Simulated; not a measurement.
# Cl2N2Zr2, r2SCAN: a self-consistent calculation at fixed positions

Program: an electronic-structure code (development build), plane waves with its own PAW datasets. The cell matches entry 1521250 of the Crystallography Open Database, at 1.026 times its volume per atom.

## Input

Lengths are in Å, energies in eV and positions fractional. Keys for the starting density, mixing and convergence are left out.

```yaml
crystal:
  lattice:
    - [1.817211, 3.147501, 0.0]
    - [-1.817211, 3.147501, 0.0]
    - [0.0, -2.098334, 9.302133]
  atoms:
    - { symbol: Cl, position: [0.3868, 0.3868, 0.1604] }
    - { symbol: Cl, position: [0.6132, 0.6132, 0.8396] }
    - { symbol: "N", position: [0.2039, 0.2039, 0.6117] }
    - { symbol: "N", position: [0.7961, 0.7961, 0.3883] }
    - { symbol: Zr, position: [0.1194, 0.1194, 0.3582] }
    - { symbol: Zr, position: [0.8806, 0.8806, 0.6418] }
kpoints:
  mp_grid: { grid: [6, 6, 2], shift: [0.5, 0.5, 0.0] }
magnetization:
  spin_polarized: false
scf:
  occupations: { method: fermi_dirac, width: 0.1359 }
  lower_state_search: "off"
hamiltonian:
  pseudopotentials: { kind: paw }
  xc: r2scan
basis:
  ecutwfc: 500
```

## Result

- Free energy: -11338.9599 eV per cell, -1889.8267 eV per atom (its zero depends on the PAW datasets)
- Energy extrapolated to zero smearing: -11338.9597 eV per cell
- Valence electrons: 48
- k-points at the start of the run: 24
- Spin: not polarised

Electrons near each atom are the smooth valence density's integral over a sphere (radii in Å: Cl 1.28, N 1.02, Zr 1.40). The spheres may overlap, only waves up to 11 Å⁻¹ are summed, and the values aren't ionic charges.

| Atom | Electrons |
|---|---|
| Cl 1 | 6.25 |
| Cl 2 | 6.25 |
| N 3 | 5.05 |
| N 4 | 5.05 |
| Zr 5 | 10.16 |
| Zr 6 | 10.16 |

Long-wave Fourier components of the smooth valence density, as its integral over the cell times exp(-iG·r), in electrons:

| h k l | d, Å | Re | Im |
|---|---|---|---|
| 0 0 1 | 9.302 | -14.1 | 0.00 |
| 0 0 2 | 4.651 | -6.56 | 0.00 |
| 0 1 0 | 3.128 | 5.42 | 0.00 |
| 1 1 -1 | 3.128 | 5.42 | 0.00 |
| 1 0 0 | 3.128 | 5.42 | 0.00 |
| 0 0 3 | 3.101 | 7.21 | 0.00 |
| 0 1 -1 | 3.070 | -4.21 | 0.00 |
| 1 0 -1 | 3.070 | -4.21 | 0.00 |
| 1 1 0 | 3.070 | -4.21 | 0.00 |
| 0 1 1 | 2.869 | -14.6 | 0.00 |
| 1 0 1 | 2.869 | -14.6 | 0.00 |
| 1 1 -2 | 2.869 | -14.6 | 0.00 |
| 0 1 -2 | 2.742 | 3.62 | 0.00 |
| 1 0 -2 | 2.742 | 3.62 | 0.00 |

This state isn't known to be the ground state.
